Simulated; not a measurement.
# Lu2Sb2Ba, PBEsol with spin-orbit coupling: a self-consistent calculation at fixed positions

Program: an electronic-structure code (development build), plane waves with its own PAW datasets. The cell is a known structure type with other elements put in, at an estimated volume. It was generated, and needn't be a real material.

## Input

Lengths are in Å, energies in eV and positions fractional. Keys for the starting density, mixing and convergence are left out.

```yaml
crystal:
  lattice:
    - [2.479327, 4.294319, 0.0]
    - [-2.479327, 4.294319, 0.0]
    - [0.0, 0.0, 8.420355]
  atoms:
    - { symbol: Lu, position: [0.3333, 0.3334, 0.6247] }
    - { symbol: Lu, position: [0.6667, 0.6666, 0.3753] }
    - { symbol: Sb, position: [0.3333, 0.3334, 0.268] }
    - { symbol: Sb, position: [0.6667, 0.6666, 0.732] }
    - { symbol: Ba, position: [0.0, 0.0, 0.0] }
kpoints:
  mp_grid: { grid: [4, 4, 2], shift: [0.0, 0.0, 0.0] }
magnetization:
  noncollinear: true
  spin_orbit: true
scf:
  occupations: { method: fermi_dirac }
hamiltonian:
  pseudopotentials: { kind: paw_fr }
  xc: pbesol
basis:
  ecutwfc: 420
```

## Result

- Free energy: -47948.4259 eV per cell, -9589.6852 eV per atom (its zero depends on the PAW datasets)
- Energy extrapolated to zero smearing: -47948.3283 eV per cell
- Valence electrons: 90
- k-points at the start of the run: 14
- Spin: spinor wavefunctions, with every site's spin moment under 0.01 μB

Electrons near each atom are the smooth valence density's integral over a sphere (radii in Å: Lu 1.40, Sb 1.40, Ba 1.40). The spheres may overlap, only waves up to 11 Å⁻¹ are summed, and the values aren't ionic charges.

| Atom | Electrons |
|---|---|
| Lu 1 | 22.83 |
| Lu 2 | 22.83 |
| Sb 3 | 13.28 |
| Sb 4 | 13.28 |
| Ba 5 | 7.35 |

Long-wave Fourier components of the smooth valence density, as its integral over the cell times exp(-iG·r), in electrons:

| h k l | d, Å | Re | Im |
|---|---|---|---|
| 0 0 1 | 8.420 | -28.0 | 0.00 |
| 0 1 0 | 4.294 | -26.0 | 0.00 |
| 1 0 0 | 4.294 | -26.0 | 0.00 |
| 1 1 0 | 4.294 | -26.0 | 0.00 |
| 0 0 2 | 4.210 | -16.2 | 0.00 |
| 0 1 1 | 3.825 | 25.0 | 0.00 |
| 0 1 -1 | 3.825 | 14.5 | 0.00 |
| 1 0 1 | 3.825 | 25.0 | 0.00 |
| 1 0 -1 | 3.825 | 14.5 | 0.00 |
| 1 1 1 | 3.825 | 14.5 | 0.00 |
| 1 1 -1 | 3.825 | 25.0 | 0.00 |
| 0 1 2 | 3.006 | -14.1 | 0.00 |
| 0 1 -2 | 3.006 | 38.3 | 0.00 |
| 1 0 2 | 3.006 | -14.2 | 0.00 |

This state isn't known to be the ground state.
